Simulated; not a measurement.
# Al2LaHg3, r2SCAN: a self-consistent calculation at fixed positions

Program: an electronic-structure code (development build), plane waves with its own PAW datasets. The cell is a known structure type with other elements put in, then strained and with its atoms displaced. It was generated, and needn't be a real material.

## Input

Lengths are in Å, energies in eV and positions fractional. Keys for the starting density, mixing and convergence are left out.

```yaml
crystal:
  lattice:
    - [2.959927, 5.322438, -0.136372]
    - [-3.03072, 5.36331, -0.070099]
    - [-0.05384, -0.096843, 4.831422]
  atoms:
    - { symbol: Al, position: [0.334358, 0.352768, 0.076901] }
    - { symbol: Al, position: [0.675616, 0.661188, 0.957892] }
    - { symbol: La, position: [0.976994, 0.022961, 0.994843] }
    - { symbol: Hg, position: [0.501664, 0.505639, 0.45499] }
    - { symbol: Hg, position: [0.512884, 0.015362, 0.512738] }
    - { symbol: Hg, position: [0.978281, 0.484945, 0.47066] }
kpoints:
  mp_grid: { grid: [4, 4, 4], shift: [0.5, 0.5, 0.0] }
magnetization:
  spin_polarized: false
scf:
  occupations: { method: fermi_dirac }
  lower_state_search: "off"
hamiltonian:
  pseudopotentials: { kind: paw }
  xc: r2scan
basis:
  ecutwfc: 500
```

## Result

- Free energy: -48829.0664 eV per cell, -8138.1777 eV per atom (its zero depends on the PAW datasets)
- Energy extrapolated to zero smearing: -48829.0105 eV per cell
- Valence electrons: 77
- k-points at the start of the run: 32
- Spin: not polarised

Electrons near each atom are the smooth valence density's integral over a sphere (radii in Å: Al 1.40, La 1.40, Hg 1.40). The spheres may overlap, only waves up to 11 Å⁻¹ are summed, and the values aren't ionic charges.

| Atom | Electrons |
|---|---|
| Al 1 | 1.98 |
| Al 2 | 1.83 |
| La 3 | 8.08 |
| Hg 4 | 18.71 |
| Hg 5 | 18.63 |
| Hg 6 | 18.66 |

Long-wave Fourier components of the smooth valence density, as its integral over the cell times exp(-iG·r), in electrons:

| h k l | d, Å | Re | Im |
|---|---|---|---|
| 1 1 0 | 5.339 | -10.4 | -1.52 |
| 0 1 0 | 5.255 | -11.6 | -3.64 |
| 1 0 0 | 5.192 | -11.4 | 4.96 |
| 0 0 1 | 4.828 | -38.5 | -6.39 |
| 1 1 -1 | 3.654 | 18.9 | 3.72 |
| 1 0 -1 | 3.606 | 18.6 | -2.84 |
| 0 1 1 | 3.556 | 17.0 | 9.50 |
| 0 1 -1 | 3.555 | 18.0 | -6.41 |
| 1 1 1 | 3.513 | 17.6 | -1.04 |
| 1 0 1 | 3.469 | 17.5 | -1.79 |
| 1 2 0 | 3.079 | -8.07 | 7.89 |
| 2 1 0 | 3.041 | -7.43 | -6.65 |
| 1 -1 0 | 2.994 | -8.07 | 0.73 |
| 2 2 0 | 2.670 | 34.6 | 0.13 |

This state isn't known to be the ground state.
